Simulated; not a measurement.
# Se4Cu2V2, r2SCAN: a self-consistent calculation at fixed positions

Program: an electronic-structure code (development build), plane waves with its own PAW datasets. The cell is a known structure type with other elements put in, at an estimated volume. It was generated, and needn't be a real material.

## Input

Lengths are in Å, energies in eV and positions fractional. Keys for the starting density, mixing and convergence are left out.

```yaml
crystal:
  lattice:
    - [0.0, 5.662674, 0.0]
    - [5.662674, 0.0, 0.0]
    - [2.831337, 2.831337, -5.505405]
  atoms:
    - { symbol: Se, position: [0.375, 0.385, 0.75] }
    - { symbol: Se, position: [0.615, 0.125, 0.25] }
    - { symbol: Se, position: [0.875, 0.865, 0.75] }
    - { symbol: Se, position: [0.135, 0.625, 0.25] }
    - { symbol: Cu, position: [0.0, 0.0, 0.0] }
    - { symbol: Cu, position: [0.75, 0.25, 0.5] }
    - { symbol: V, position: [0.5, 0.5, 0.0] }
    - { symbol: V, position: [0.25, 0.75, 0.5] }
kpoints:
  mp_grid: { grid: [4, 4, 3], shift: [0.5, 0.5, 0.5] }
magnetization:
  spin_polarized: false
scf:
  occupations: { method: cold, width: 0.0352 }
  lower_state_search: "off"
hamiltonian:
  pseudopotentials: { kind: paw }
  xc: r2scan
total_charge: -1
basis:
  ecutwfc: 500
```

## Result

- Free energy: -41002.1660 eV per cell, -5125.2708 eV per atom (its zero depends on the PAW datasets)
- Energy extrapolated to zero smearing: -41002.1654 eV per cell
- Valence electrons: 129
- k-points at the start of the run: 16
- Spin: not polarised

Electrons near each atom are the smooth valence density's integral over a sphere (radii in Å: Se 1.40, Cu 1.40, V 1.40). The spheres may overlap, only waves up to 11 Å⁻¹ are summed, and the values aren't ionic charges.

| Atom | Electrons |
|---|---|
| Se 1 | 15.30 |
| Se 2 | 15.30 |
| Se 3 | 15.30 |
| Se 4 | 15.30 |
| Cu 5 | 18.53 |
| Cu 6 | 18.53 |
| V 7 | 12.27 |
| V 8 | 12.27 |

Long-wave Fourier components of the smooth valence density, as its integral over the cell times exp(-iG·r), in electrons:

| h k l | d, Å | Re | Im |
|---|---|---|---|
| 0 1 0 | 5.036 | 5.05 | -5.05 |
| 0 1 1 | 5.036 | 5.05 | 5.05 |
| 1 0 0 | 5.036 | 5.05 | 5.05 |
| 1 0 1 | 5.036 | 5.05 | -5.05 |
| 1 1 0 | 3.238 | 47.6 | 45.7 |
| 1 1 2 | 3.238 | 47.6 | -45.7 |
| 1 -1 1 | 3.238 | 47.6 | 45.7 |
| 1 -1 -1 | 3.238 | 47.6 | -45.7 |
| 0 1 2 | 3.080 | 7.25 | -7.25 |
| 0 1 -1 | 3.080 | 7.25 | 7.25 |
| 1 0 2 | 3.080 | 7.25 | 7.25 |
| 1 0 -1 | 3.080 | 7.25 | -7.25 |
| 0 2 1 | 2.831 | 2.65 | 0.00 |
| 2 0 1 | 2.831 | 2.65 | 0.00 |

This state isn't known to be the ground state.
